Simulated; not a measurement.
# Si4O8, a composed functional: a self-consistent calculation at fixed positions

Program: an electronic-structure code (development build), plane waves with its own PAW datasets. The cell matches entry 9017338 of the Crystallography Open Database, at 0.966 times its volume per atom.

## Input

Lengths are in Å, energies in eV and positions fractional. Keys for the starting density, mixing and convergence are left out.

```yaml
crystal:
  lattice:
    - [4.91491295, 0.0, 0.0]
    - [0.0, 4.91491295, 0.0]
    - [0.0, 0.0, 6.84521741]
  atoms:
    - { symbol: Si, position: [0.3007, 0.3007, 0.0] }
    - { symbol: Si, position: [0.1993, 0.8007, 0.25] }
    - { symbol: Si, position: [0.6993, 0.6993, 0.5] }
    - { symbol: Si, position: [0.8007, 0.1993, 0.75] }
    - { symbol: O, position: [0.239, 0.1041, 0.1787] }
    - { symbol: O, position: [0.3959, 0.739, 0.4287] }
    - { symbol: O, position: [0.761, 0.8959, 0.6787] }
    - { symbol: O, position: [0.6041, 0.261, 0.9287] }
    - { symbol: O, position: [0.739, 0.3959, 0.5713] }
    - { symbol: O, position: [0.8959, 0.761, 0.3213] }
    - { symbol: O, position: [0.261, 0.6041, 0.0713] }
    - { symbol: O, position: [0.1041, 0.239, 0.8213] }
kpoints:
  mp_grid: { grid: [4, 4, 3], shift: [0.0, 0.0, 0.5] }
magnetization:
  spin_polarized: false
scf:
  occupations: { method: gaussian, width: 0.2118 }
  lower_state_search: "off"
hamiltonian:
  pseudopotentials: { kind: paw }
  xc:
    exchange: { pbe: { weight: 1.0, kappa: 0.913, mu: 0.1353 } }
    correlation: pbe
basis:
  ecutwfc: 420
```

## Result

- Free energy: -6985.9626 eV per cell, -582.1636 eV per atom (its zero depends on the PAW datasets)
- Energy extrapolated to zero smearing: -6985.9626 eV per cell
- Valence electrons: 64
- k-points at the start of the run: 12
- Spin: not polarised

Electrons near each atom are the smooth valence density's integral over a sphere (radii in Å: Si 1.40, O 0.95). The spheres may overlap, only waves up to 11 Å⁻¹ are summed, and the values aren't ionic charges.

| Atom | Electrons |
|---|---|
| Si 1 | 7.98 |
| Si 2 | 7.98 |
| Si 3 | 7.98 |
| Si 4 | 7.98 |
| O 5 | 6.03 |
| O 6 | 6.03 |
| O 7 | 6.03 |
| O 8 | 6.03 |
| O 9 | 6.03 |
| O 10 | 6.03 |
| O 11 | 6.03 |
| O 12 | 6.03 |

Long-wave Fourier components of the smooth valence density, as its integral over the cell times exp(-iG·r), in electrons:

| h k l | d, Å | Re | Im |
|---|---|---|---|
| 0 1 1 | 3.992 | 14.0 | -14.0 |
| 0 1 -1 | 3.992 | -14.0 | -14.0 |
| 1 0 1 | 3.992 | -14.0 | -14.0 |
| 1 0 -1 | 3.992 | 14.0 | -14.0 |
| 1 1 0 | 3.475 | 2.61 | 0.00 |
| 1 -1 0 | 3.475 | 2.61 | 0.00 |
| 1 1 1 | 3.099 | 0.00 | 6.93 |
| 1 1 -1 | 3.099 | 0.00 | 6.93 |
| 1 -1 1 | 3.099 | -6.93 | 0.00 |
| 1 -1 -1 | 3.099 | 6.93 | 0.00 |
| 0 1 2 | 2.809 | -10.4 | 0.00 |
| 0 1 -2 | 2.809 | -10.4 | 0.00 |
| 1 0 2 | 2.809 | -10.4 | 0.00 |
| 1 0 -2 | 2.809 | -10.4 | 0.00 |

This state isn't known to be the ground state.
